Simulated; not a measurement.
# Mn2V2O7, r2SCAN: a self-consistent calculation at fixed positions

Program: an electronic-structure code (development build), plane waves with its own PAW datasets. The cell matches entry 9009314 of the Crystallography Open Database, at 1.008 times its volume per atom.

## Input

Lengths are in Å, energies in eV and positions fractional. Keys for the starting density, mixing and convergence are left out.

```yaml
crystal:
  lattice:
    - [3.36785229, 4.37033846, 0.0]
    - [3.36785229, -4.37033846, 0.0]
    - [1.17062315, 0.0, -4.83876014]
  atoms:
    - { symbol: Mn, position: [0.311, 0.689, 0.5] }
    - { symbol: Mn, position: [0.689, 0.311, 0.5] }
    - { symbol: V, position: [0.239, 0.239, 0.097] }
    - { symbol: V, position: [0.761, 0.761, 0.903] }
    - { symbol: O, position: [0.0, 0.0, 0.0] }
    - { symbol: O, position: [0.41, 0.41, 0.781] }
    - { symbol: O, position: [0.59, 0.59, 0.219] }
    - { symbol: O, position: [0.392, 0.07, 0.286] }
    - { symbol: O, position: [0.93, 0.608, 0.714] }
    - { symbol: O, position: [0.608, 0.93, 0.714] }
    - { symbol: O, position: [0.07, 0.392, 0.286] }
kpoints:
  mp_grid: { grid: [4, 4, 4], shift: [0.0, 0.0, 0.5] }
magnetization:
  spin_polarized: false
scf:
  occupations: { method: gaussian, width: 0.0668 }
  lower_state_search: "off"
hamiltonian:
  pseudopotentials: { kind: paw }
  xc: r2scan
basis:
  ecutwfc: 500
```

## Result

- Free energy: -17622.3189 eV per cell, -1602.0290 eV per atom (its zero depends on the PAW datasets)
- Energy extrapolated to zero smearing: -17622.2933 eV per cell
- Valence electrons: 98
- k-points at the start of the run: 20
- Spin: not polarised

Electrons near each atom are the smooth valence density's integral over a sphere (radii in Å: Mn 1.40, V 1.40, O 0.95). The spheres may overlap, only waves up to 11 Å⁻¹ are summed, and the values aren't ionic charges.

| Atom | Electrons |
|---|---|
| Mn 1 | 14.10 |
| Mn 2 | 14.10 |
| V 3 | 14.65 |
| V 4 | 14.65 |
| O 5 | 5.77 |
| O 6 | 5.76 |
| O 7 | 5.76 |
| O 8 | 5.74 |
| O 9 | 5.74 |
| O 10 | 5.74 |
| O 11 | 5.74 |

Long-wave Fourier components of the smooth valence density, as its integral over the cell times exp(-iG·r), in electrons:

| h k l | d, Å | Re | Im |
|---|---|---|---|
| 0 1 0 | 5.240 | -10.5 | 0.00 |
| 1 0 0 | 5.240 | -10.5 | 0.00 |
| 0 0 1 | 4.839 | -5.46 | 0.00 |
| 1 -1 0 | 4.370 | 9.03 | 0.00 |
| 0 1 1 | 3.944 | -2.96 | 0.00 |
| 1 0 1 | 3.944 | -2.96 | 0.00 |
| 1 1 0 | 3.273 | -5.11 | 0.00 |
| 0 1 -1 | 3.262 | 26.4 | 0.00 |
| 1 0 -1 | 3.262 | 26.4 | 0.00 |
| 1 -1 1 | 3.243 | 37.7 | 0.00 |
| 1 -1 -1 | 3.243 | 37.7 | 0.00 |
| 1 1 1 | 3.067 | -38.6 | 0.00 |
| 1 -2 0 | 2.662 | 13.7 | 0.00 |
| 2 -1 0 | 2.662 | 13.7 | 0.00 |

This state isn't known to be the ground state.
